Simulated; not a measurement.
# SO4Cr, a composed functional: a self-consistent calculation at fixed positions

Program: an electronic-structure code (development build), plane waves with its own PAW datasets. The cell is a known structure type with other elements put in, at an estimated volume. It was generated, and needn't be a real material.

## Input

Lengths are in Å, energies in eV and positions fractional. Keys for the starting density, mixing and convergence are left out.

```yaml
crystal:
  lattice:
    - [0.0, 3.54189243, 3.54189243]
    - [3.54189243, 0.0, 3.54189243]
    - [3.54189243, 3.54189243, 0.0]
  atoms:
    - { symbol: S, position: [0.0, 0.0, 0.0], spin: 0.0 }
    - { symbol: O, position: [0.88, 0.88, 0.88], spin: 0.0 }
    - { symbol: O, position: [0.88, 0.88, 0.36], spin: 0.0 }
    - { symbol: O, position: [0.36, 0.88, 0.88], spin: 0.0 }
    - { symbol: O, position: [0.88, 0.36, 0.88], spin: 0.0 }
    - { symbol: Cr, position: [0.75, 0.75, 0.75], spin: 3.0 }
kpoints:
  mp_grid: { grid: [5, 5, 5], shift: [0, 0, 0] }
magnetization:
  spin_polarized: true
scf:
  occupations: { method: fermi_dirac }
hamiltonian:
  pseudopotentials: { kind: paw }
  xc:
    exchange: pbe
    correlation: pbe
    exx: { coeff: 0.302, omega: 0.182 }
basis:
  ecutwfc: 420
```

## Result

- Free energy: -6538.3636 eV per cell, -1089.7273 eV per atom (its zero depends on the PAW datasets)
- Energy extrapolated to zero smearing: -6538.3343 eV per cell
- Valence electrons: 44
- k-points at the start of the run: 10
- Spin: collinear
- Total spin moment of the cell: about 4.0 μB

Electrons near each atom are the smooth valence density's integral over a sphere (radii in Å: S 1.32, O 0.95, Cr 1.40). The spheres may overlap, only waves up to 11 Å⁻¹ are summed, and the values aren't ionic charges. The spin moments are the program's own, from other spheres that don't overlap.

| Atom | Electrons | Spin moment, μB |
|---|---|---|
| S 1 | 10.28 | 0.12 |
| O 2 | 6.26 | 0.04 |
| O 3 | 6.26 | 0.04 |
| O 4 | 6.26 | 0.04 |
| O 5 | 6.26 | 0.04 |
| Cr 6 | 17.89 | 2.22 |

Long-wave Fourier components of the smooth valence density, as its integral over the cell times exp(-iG·r), in electrons:

| h k l | d, Å | Re | Im |
|---|---|---|---|
| 0 0 1 | 4.090 | 11.4 | 17.7 |
| 0 1 0 | 4.090 | 11.4 | 17.7 |
| 1 0 0 | 4.090 | 11.4 | 17.7 |
| 1 1 1 | 4.090 | 11.4 | -17.7 |
| 0 1 1 | 3.542 | -6.19 | 0.00 |
| 1 0 1 | 3.542 | -6.19 | 0.00 |
| 1 1 0 | 3.542 | -6.19 | 0.00 |
| 0 1 -1 | 2.505 | 9.85 | 0.00 |
| 1 0 -1 | 2.505 | 9.85 | 0.00 |
| 1 1 2 | 2.505 | 9.85 | 0.00 |
| 1 2 1 | 2.505 | 9.85 | 0.00 |
| 1 -1 0 | 2.505 | 9.85 | 0.00 |
| 2 1 1 | 2.505 | 9.85 | 0.00 |
| 0 1 2 | 2.136 | -3.58 | -2.35 |

This state isn't known to be the ground state.
